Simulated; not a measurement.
# Li2Hf2O4, HSE06: a self-consistent calculation at fixed positions

Program: an electronic-structure code (development build), plane waves with its own PAW datasets. The cell is a known structure type with other elements put in, then strained and with its atoms displaced. It was generated, and needn't be a real material.

## Input

Lengths are in Å, energies in eV and positions fractional. Keys for the starting density, mixing and convergence are left out.

```yaml
crystal:
  lattice:
    - [2.811131, -0.037092, -0.008794]
    - [-0.060146, 4.746378, 0.060825]
    - [-0.018011, 0.076827, 6.027252]
  atoms:
    - { symbol: Li, position: [0.256268, 0.257469, 0.108891] }
    - { symbol: Li, position: [0.736129, 0.745821, 0.887208] }
    - { symbol: Hf, position: [0.283389, 0.247251, 0.6402] }
    - { symbol: Hf, position: [0.747309, 0.752526, 0.359944] }
    - { symbol: O, position: [0.269031, 0.737713, 0.132618] }
    - { symbol: O, position: [0.767691, 0.261935, 0.867051] }
    - { symbol: O, position: [0.258195, 0.748234, 0.603474] }
    - { symbol: O, position: [0.752264, 0.248352, 0.394792] }
kpoints:
  mp_grid: { grid: [4, 3, 2], shift: [0, 0, 0] }
magnetization:
  spin_polarized: false
scf:
  occupations: { method: fermi_dirac }
hamiltonian:
  pseudopotentials: { kind: paw }
  xc: hse06
basis:
  ecutwfc: 420
```

## Result

The hybrid ran on the mesh above. Its free energy and density were then corrected to a 6×4×3 mesh, by adding the change that a PBE run showed between the two meshes.

- Free energy: -34129.1672 eV per cell, -4266.1459 eV per atom (its zero depends on the PAW datasets)
- Valence electrons: 82
- k-points at the start of the run: 14
- Spin: not polarised

Electrons near each atom are the smooth valence density's integral over a sphere (radii in Å: Li 1.40, Hf 1.40, O 0.95). The spheres may overlap, only waves up to 11 Å⁻¹ are summed, and the values aren't ionic charges.

| Atom | Electrons |
|---|---|
| Li 1 | 3.23 |
| Li 2 | 3.22 |
| Hf 3 | 24.91 |
| Hf 4 | 24.91 |
| O 5 | 5.91 |
| O 6 | 5.91 |
| O 7 | 5.86 |
| O 8 | 5.85 |

Long-wave Fourier components of the smooth valence density, as its integral over the cell times exp(-iG·r), in electrons:

| h k l | d, Å | Re | Im |
|---|---|---|---|
| 0 0 1 | 6.026 | -26.8 | 0.02 |
| 0 1 0 | 4.744 | -0.31 | 0.00 |
| 0 1 1 | 3.774 | 28.1 | -0.08 |
| 0 1 -1 | 3.682 | -29.9 | -0.06 |
| 0 0 2 | 3.013 | -4.40 | 0.04 |
| 1 0 0 | 2.810 | -4.18 | 0.37 |
| 0 1 2 | 2.573 | -18.2 | 0.15 |
| 1 0 -1 | 2.553 | -18.1 | 1.56 |
| 1 0 1 | 2.542 | 22.3 | -2.03 |
| 0 1 -2 | 2.514 | 17.8 | -0.06 |
| 1 -1 0 | 2.446 | 17.5 | -1.51 |
| 1 1 0 | 2.391 | -17.2 | 1.70 |
| 0 2 0 | 2.372 | -47.6 | -0.15 |
| 1 -1 -1 | 2.280 | -17.4 | 2.38 |

This state isn't known to be the ground state.
